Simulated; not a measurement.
# Sc5Au4Sb6, a composed functional: a self-consistent calculation at fixed positions

Program: an electronic-structure code (development build), plane waves with its own PAW datasets. The cell is a known structure type with other elements put in, at an estimated volume. It was generated, and needn't be a real material.

## Input

Lengths are in Å, energies in eV and positions fractional. Keys for the starting density, mixing and convergence are left out.

```yaml
crystal:
  lattice:
    - [-2.202506, 5.239337, 7.288149]
    - [4.405013, 0.0, 0.0]
    - [2.202506, 5.239337, -7.288149]
  atoms:
    - { symbol: Sc, position: [0.0, 0.0, 0.0] }
    - { symbol: Sc, position: [0.27248, 0.27248, 0.72752] }
    - { symbol: Sc, position: [0.72752, 0.72752, 0.27248] }
    - { symbol: Sc, position: [0.6719, 0.5, 0.6719] }
    - { symbol: Sc, position: [0.3281, 0.5, 0.3281] }
    - { symbol: Au, position: [0.43572, 0.16844, 0.09884] }
    - { symbol: Au, position: [0.90116, 0.16844, 0.56428] }
    - { symbol: Au, position: [0.56428, 0.83156, 0.90116] }
    - { symbol: Au, position: [0.09884, 0.83156, 0.43572] }
    - { symbol: Sb, position: [0.72997, 0.35364, 0.02269] }
    - { symbol: Sb, position: [0.97731, 0.35364, 0.27003] }
    - { symbol: Sb, position: [0.27003, 0.64636, 0.97731] }
    - { symbol: Sb, position: [0.02269, 0.64636, 0.72997] }
    - { symbol: Sb, position: [0.41114, 0.91114, 0.58886] }
    - { symbol: Sb, position: [0.58886, 0.08886, 0.41114] }
kpoints:
  mp_grid: { grid: [2, 4, 2], shift: [0.0, 0.5, 0.0] }
magnetization:
  spin_polarized: false
scf:
  occupations: { method: methfessel_paxton, width: 0.034 }
  lower_state_search: "off"
hamiltonian:
  pseudopotentials: { kind: paw }
  xc: { exchange: { rpbe: 0.47, slater: 0.53 }, correlation: lyp }
basis:
  ecutwfc: 420
```

## Result

- Free energy: -100531.0539 eV per cell, -6702.0703 eV per atom (its zero depends on the PAW datasets)
- Energy extrapolated to zero smearing: -100531.0538 eV per cell
- Valence electrons: 221
- k-points at the start of the run: 6
- Spin: not polarised

Electrons near each atom are the smooth valence density's integral over a sphere (radii in Å: Sc 1.40, Au 1.40, Sb 1.40). The spheres may overlap, only waves up to 11 Å⁻¹ are summed, and the values aren't ionic charges.

| Atom | Electrons |
|---|---|
| Sc 1 | 9.32 |
| Sc 2 | 9.47 |
| Sc 3 | 9.47 |
| Sc 4 | 9.46 |
| Sc 5 | 9.46 |
| Au 6 | 17.96 |
| Au 7 | 17.96 |
| Au 8 | 17.96 |
| Au 9 | 17.96 |
| Sb 10 | 13.36 |
| Sb 11 | 13.36 |
| Sb 12 | 13.36 |
| Sb 13 | 13.36 |
| Sb 14 | 13.41 |
| Sb 15 | 13.41 |

Long-wave Fourier components of the smooth valence density, as its integral over the cell times exp(-iG·r), in electrons:

| h k l | d, Å | Re | Im |
|---|---|---|---|
| 0 0 1 | 8.508 | -5.61 | 0.00 |
| 1 0 0 | 8.508 | -5.61 | 0.00 |
| 1 0 -1 | 7.288 | -28.0 | 0.00 |
| 1 0 1 | 5.239 | -20.7 | 0.00 |
| 1 0 -2 | 4.408 | -14.2 | 0.00 |
| 2 0 -1 | 4.408 | -14.2 | 0.00 |
| 0 0 2 | 4.254 | 23.2 | 0.00 |
| 2 0 0 | 4.254 | 23.2 | 0.00 |
| 0 1 0 | 4.217 | 10.3 | 0.00 |
| 1 -1 -1 | 4.217 | 10.3 | 0.00 |
| 0 1 1 | 4.061 | -28.6 | 0.00 |
| 1 -1 0 | 4.061 | -28.6 | 0.00 |
| 2 0 -2 | 3.644 | -38.8 | 0.00 |
| 0 1 -1 | 3.547 | 1.85 | 0.00 |

This state isn't known to be the ground state.
